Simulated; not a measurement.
# Ce2Pt6, PBE +U: a self-consistent calculation at fixed positions

Program: an electronic-structure code (development build), plane waves with its own PAW datasets. The cell is strained, with displaced atoms. It was generated, and needn't be a real material.

## Input

Lengths are in Å, energies in eV and positions fractional. Keys for the starting density, mixing and convergence are left out.

```yaml
crystal:
  lattice:
    - [8.186211, 0.012268, 0.015172]
    - [0.006134, 4.046563, 0.011432]
    - [0.007586, 0.011432, 4.013595]
  atoms:
    - { symbol: Ce, position: [0.981543, 0.951365, 0.996274], spin: 2.99 }
    - { symbol: Ce, position: [0.505032, 0.011883, 0.979574], spin: -2.99 }
    - { symbol: Pt, position: [0.001886, 0.473347, 0.518177] }
    - { symbol: Pt, position: [0.514164, 0.493714, 0.500747] }
    - { symbol: Pt, position: [0.238775, 0.006781, 0.542092] }
    - { symbol: Pt, position: [0.755075, 0.996422, 0.523023] }
    - { symbol: Pt, position: [0.239007, 0.495444, 0.997889] }
    - { symbol: Pt, position: [0.761578, 0.507418, 0.043374] }
kpoints:
  mp_grid: { grid: [3, 5, 5], shift: [0.0, 0.5, 0.0] }
magnetization:
  spin_polarized: true
scf:
  occupations: { method: fermi_dirac }
  lower_state_search: "off"
hamiltonian:
  pseudopotentials: { kind: paw }
  xc: pbe
  hubbard:
    projectors: all-electron-ortho-atomic
    sites: [{ species: Ce, l: f, u_eff: 4.46 }]
basis:
  ecutwfc: 420
```

## Result

- Free energy: -88291.7816 eV per cell, -11036.4727 eV per atom (its zero depends on the PAW datasets)
- Valence electrons: 132
- Spin: collinear
- Total spin moment of the cell: about -1.0 μB

Electrons near each atom are the smooth valence density's integral over a sphere (radii in Å: Ce 1.40, Pt 1.40). The spheres may overlap, only waves up to 11 Å⁻¹ are summed, and the values aren't ionic charges. The spin moments are the program's own, from other spheres that don't overlap.

| Atom | Electrons | Spin moment, μB |
|---|---|---|
| Ce 1 | 9.80 | -0.01 |
| Ce 2 | 9.72 | -0.93 |
| Pt 3 | 17.25 | 0.00 |
| Pt 4 | 17.15 | 0.00 |
| Pt 5 | 17.13 | 0.00 |
| Pt 6 | 17.28 | 0.00 |
| Pt 7 | 17.11 | 0.00 |
| Pt 8 | 17.29 | 0.00 |

Long-wave Fourier components of the smooth valence density, as its integral over the cell times exp(-iG·r), in electrons:

| h k l | d, Å | Re | Im |
|---|---|---|---|
| 1 0 0 | 8.186 | 4.05 | 2.82 |
| 2 0 0 | 4.093 | -13.2 | -2.51 |
| 0 1 0 | 4.046 | -13.4 | -1.24 |
| 0 0 1 | 4.013 | -13.1 | 4.69 |
| 1 1 0 | 3.632 | -2.71 | 0.59 |
| 1 -1 0 | 3.623 | 1.18 | -0.72 |
| 1 0 1 | 3.609 | 5.45 | -0.09 |
| 1 0 -1 | 3.598 | -4.49 | -1.69 |
| 2 1 0 | 2.882 | -13.2 | 0.60 |
| 2 -1 0 | 2.873 | -11.9 | 3.08 |
| 2 0 1 | 2.871 | -11.6 | 3.87 |
| 2 0 -1 | 2.860 | -13.1 | 3.23 |
| 0 1 1 | 2.858 | -11.6 | 9.74 |
| 0 1 -1 | 2.841 | -12.4 | -2.86 |

A later search on this cell and these settings reached a lower state, so the state above isn't the ground state. An open f shell has many self-consistent states, and a run often ends in a higher one.
